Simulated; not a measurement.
# Ru, PBE: a self-consistent calculation at fixed positions

Program: an electronic-structure code (development build), plane waves with its own PAW datasets. The system is an isolated atom, molecule or cluster in a periodic box.

## Input

Lengths are in Å, energies in eV and positions fractional. Keys for the starting density, mixing and convergence are left out.

```yaml
crystal:
  lattice:
    - [7.650376, 0.0, 0.0]
    - [0.0, 8.809455, 0.0]
    - [0.0, 0.0, 8.488854]
  atoms:
    - { symbol: Ru, position: [0.130456, 0.13879, 0.227268] }
kpoints:
  mp_grid: { grid: [1, 1, 1], shift: [0.0, 0.0, 0.0] }
magnetization:
  spin_polarized: false
scf:
  occupations: { method: fermi_dirac }
  lower_state_search: "off"
hamiltonian:
  pseudopotentials: { kind: paw }
  xc: pbe
basis:
  ecutwfc: 420
```

## Result

- Free energy: -5870.4778 eV per cell, -5870.4778 eV per atom (its zero depends on the PAW datasets)
- Energy extrapolated to zero smearing: -5870.1449 eV per cell
- Valence electrons: 16
- k-points at the start of the run: 1
- Spin: not polarised

Electrons near each atom are the smooth valence density's integral over a sphere (radii in Å: Ru 1.40). The spheres may overlap, only waves up to 11 Å⁻¹ are summed, and the values aren't ionic charges.

| Atom | Electrons |
|---|---|
| Ru 1 | 14.57 |

Long-wave Fourier components of the smooth valence density, as its integral over the cell times exp(-iG·r), in electrons:

| h k l | d, Å | Re | Im |
|---|---|---|---|
| 0 1 0 | 8.809 | 9.62 | -11.4 |
| 0 0 1 | 8.489 | 2.12 | -14.7 |
| 1 0 0 | 7.650 | 9.97 | -10.7 |
| 0 1 1 | 6.113 | -9.30 | -10.4 |
| 0 1 -1 | 6.113 | 11.9 | 7.36 |
| 1 1 0 | 5.776 | -1.66 | -13.6 |
| 1 -1 0 | 5.776 | 13.7 | 0.72 |
| 1 0 1 | 5.683 | -8.56 | -10.7 |
| 1 0 -1 | 5.683 | 11.2 | 7.81 |
| 1 1 1 | 4.776 | -12.9 | -0.28 |
| 1 1 -1 | 4.776 | 12.4 | -3.36 |
| 1 -1 1 | 4.776 | 2.50 | -12.6 |
| 1 -1 -1 | 4.776 | 1.16 | 12.8 |
| 0 2 0 | 4.405 | -2.15 | -12.3 |

This state isn't known to be the ground state.
